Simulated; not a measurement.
# Cu6S8P2, PBEsol: a self-consistent calculation at fixed positions

Program: an electronic-structure code (development build), plane waves with its own PAW datasets. The cell matches entry 1536131 of the Crystallography Open Database, at 0.965 times its volume per atom.

## Input

Lengths are in Å, energies in eV and positions fractional. Keys for the starting density, mixing and convergence are left out.

```yaml
crystal:
  lattice:
    - [6.38459901, 0.0, 0.0]
    - [0.0, 7.34327719, 0.0]
    - [0.0, 0.0, 6.10786716]
  atoms:
    - { symbol: Cu, position: [0.165, 0.0, 0.5], spin: 1.0 }
    - { symbol: Cu, position: [0.835, 0.5, 0.0], spin: 1.0 }
    - { symbol: S, position: [0.33, 0.255, 0.367] }
    - { symbol: S, position: [0.67, 0.245, 0.867] }
    - { symbol: S, position: [0.67, 0.755, 0.867] }
    - { symbol: S, position: [0.33, 0.745, 0.367] }
    - { symbol: P, position: [0.82, 0.0, 0.0] }
    - { symbol: P, position: [0.18, 0.5, 0.5] }
    - { symbol: Cu, position: [0.333, 0.245, 0.99], spin: 1.0 }
    - { symbol: Cu, position: [0.667, 0.255, 0.49], spin: 1.0 }
    - { symbol: Cu, position: [0.667, 0.745, 0.49], spin: 1.0 }
    - { symbol: Cu, position: [0.333, 0.755, 0.99], spin: 1.0 }
    - { symbol: S, position: [0.83, 0.0, 0.36] }
    - { symbol: S, position: [0.17, 0.5, 0.86] }
    - { symbol: S, position: [0.14, 0.0, 0.875] }
    - { symbol: S, position: [0.86, 0.5, 0.375] }
kpoints:
  mp_grid: { grid: [3, 3, 3], shift: [0.5, 0.0, 0.0] }
magnetization:
  spin_polarized: true
scf:
  occupations: { method: fermi_dirac }
hamiltonian:
  pseudopotentials: { kind: paw }
  xc: pbesol
basis:
  ecutwfc: 420
```

## Result

- Free energy: -48096.4108 eV per cell, -3006.0257 eV per atom (its zero depends on the PAW datasets)
- Energy extrapolated to zero smearing: -48096.3987 eV per cell
- Valence electrons: 172
- k-points at the start of the run: 8
- Spin: collinear, with every site's spin moment under 0.01 μB

Electrons near each atom are the smooth valence density's integral over a sphere (radii in Å: Cu 1.40, S 1.32, P 1.39). The spheres may overlap, only waves up to 11 Å⁻¹ are summed, and the values aren't ionic charges.

| Atom | Electrons |
|---|---|
| Cu 1 | 18.76 |
| Cu 2 | 18.76 |
| S 3 | 5.48 |
| S 4 | 5.48 |
| S 5 | 5.48 |
| S 6 | 5.48 |
| P 7 | 4.90 |
| P 8 | 4.90 |
| Cu 9 | 18.80 |
| Cu 10 | 18.80 |
| Cu 11 | 18.80 |
| Cu 12 | 18.80 |
| S 13 | 5.49 |
| S 14 | 5.49 |
| S 15 | 5.49 |
| S 16 | 5.49 |

Long-wave Fourier components of the smooth valence density, as its integral over the cell times exp(-iG·r), in electrons:

| h k l | d, Å | Re | Im |
|---|---|---|---|
| 1 0 0 | 6.385 | -12.4 | 0.00 |
| 1 1 0 | 4.818 | 0.00 | -23.8 |
| 1 -1 0 | 4.818 | 0.00 | -23.8 |
| 0 1 1 | 4.696 | -24.4 | 0.00 |
| 0 1 -1 | 4.696 | -24.4 | 0.00 |
| 1 0 1 | 4.413 | 3.03 | -23.0 |
| 1 0 -1 | 4.413 | -3.03 | -23.0 |
| 1 1 1 | 3.783 | -14.2 | 0.27 |
| 1 1 -1 | 3.783 | -14.2 | -0.27 |
| 1 -1 1 | 3.783 | -14.2 | 0.27 |
| 1 -1 -1 | 3.783 | -14.2 | -0.27 |
| 0 2 0 | 3.672 | -26.9 | 0.00 |
| 2 0 0 | 3.192 | -57.0 | 0.00 |
| 1 2 0 | 3.183 | 58.2 | 0.00 |

This state isn't known to be the ground state.
